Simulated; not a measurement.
# PbS4SnRb2, PBE with spin-orbit coupling: a self-consistent calculation at fixed positions

Program: an electronic-structure code (development build), plane waves with its own PAW datasets. The cell is a known structure type with other elements put in, at an estimated volume. It was generated, and needn't be a real material.

## Input

Lengths are in Å, energies in eV and positions fractional. Keys for the starting density, mixing and convergence are left out.

```yaml
crystal:
  lattice:
    - [-4.169725, 4.169725, 3.497603]
    - [4.169725, -4.169725, 3.497603]
    - [4.169725, 4.169725, -3.497603]
  atoms:
    - { symbol: Pb, position: [0.0, 0.0, 0.0] }
    - { symbol: S, position: [0.4297, 0.4297, 0.3422] }
    - { symbol: S, position: [0.5703, 0.9125, 0.0] }
    - { symbol: S, position: [0.0875, 0.0875, 0.6578] }
    - { symbol: S, position: [0.9125, 0.5703, 0.0] }
    - { symbol: Sn, position: [0.5, 0.5, 0.0] }
    - { symbol: Rb, position: [0.0, 0.5, 0.5] }
    - { symbol: Rb, position: [0.5, 0.0, 0.5] }
kpoints:
  mp_grid: { grid: [4, 4, 3], shift: [0.5, 0.5, 0.0] }
magnetization:
  noncollinear: true
  spin_orbit: true
scf:
  occupations: { method: gaussian, width: 0.0169 }
hamiltonian:
  pseudopotentials: { kind: paw_fr }
  xc: pbe
basis:
  ecutwfc: 420
```

## Result

- Free energy: -28120.5632 eV per cell, -3515.0704 eV per atom (its zero depends on the PAW datasets)
- Energy extrapolated to zero smearing: -28120.5632 eV per cell
- Valence electrons: 70
- k-points at the start of the run: 16
- Spin: spinor wavefunctions, with every site's spin moment under 0.01 μB

Electrons near each atom are the smooth valence density's integral over a sphere (radii in Å: Pb 1.40, S 1.32, Sn 1.40, Rb 1.40). The spheres may overlap, only waves up to 11 Å⁻¹ are summed, and the values aren't ionic charges.

| Atom | Electrons |
|---|---|
| Pb 1 | 12.03 |
| S 2 | 5.20 |
| S 3 | 5.20 |
| S 4 | 5.20 |
| S 5 | 5.20 |
| Sn 6 | 12.07 |
| Rb 7 | 7.46 |
| Rb 8 | 7.46 |

Long-wave Fourier components of the smooth valence density, as its integral over the cell times exp(-iG·r), in electrons:

| h k l | d, Å | Re | Im |
|---|---|---|---|
| 0 0 1 | 5.897 | 13.6 | 0.00 |
| 1 -1 0 | 5.897 | 13.6 | 0.00 |
| 0 1 0 | 5.359 | -0.68 | 0.00 |
| 0 1 -1 | 5.359 | -0.68 | 0.00 |
| 1 0 0 | 5.359 | -0.68 | 0.00 |
| 1 0 -1 | 5.359 | -0.68 | 0.00 |
| 1 -1 1 | 4.170 | 22.6 | 0.00 |
| 1 -1 -1 | 4.170 | 22.6 | 0.00 |
| 1 1 -1 | 3.498 | 14.2 | 0.00 |
| 2 -1 0 | 3.291 | -0.31 | -9.06 |
| 0 1 1 | 3.291 | -0.31 | 9.06 |
| 0 1 -2 | 3.291 | -0.31 | 9.06 |
| 1 0 1 | 3.291 | -0.31 | 9.06 |
| 1 0 -2 | 3.291 | -0.31 | 9.06 |

This state isn't known to be the ground state.
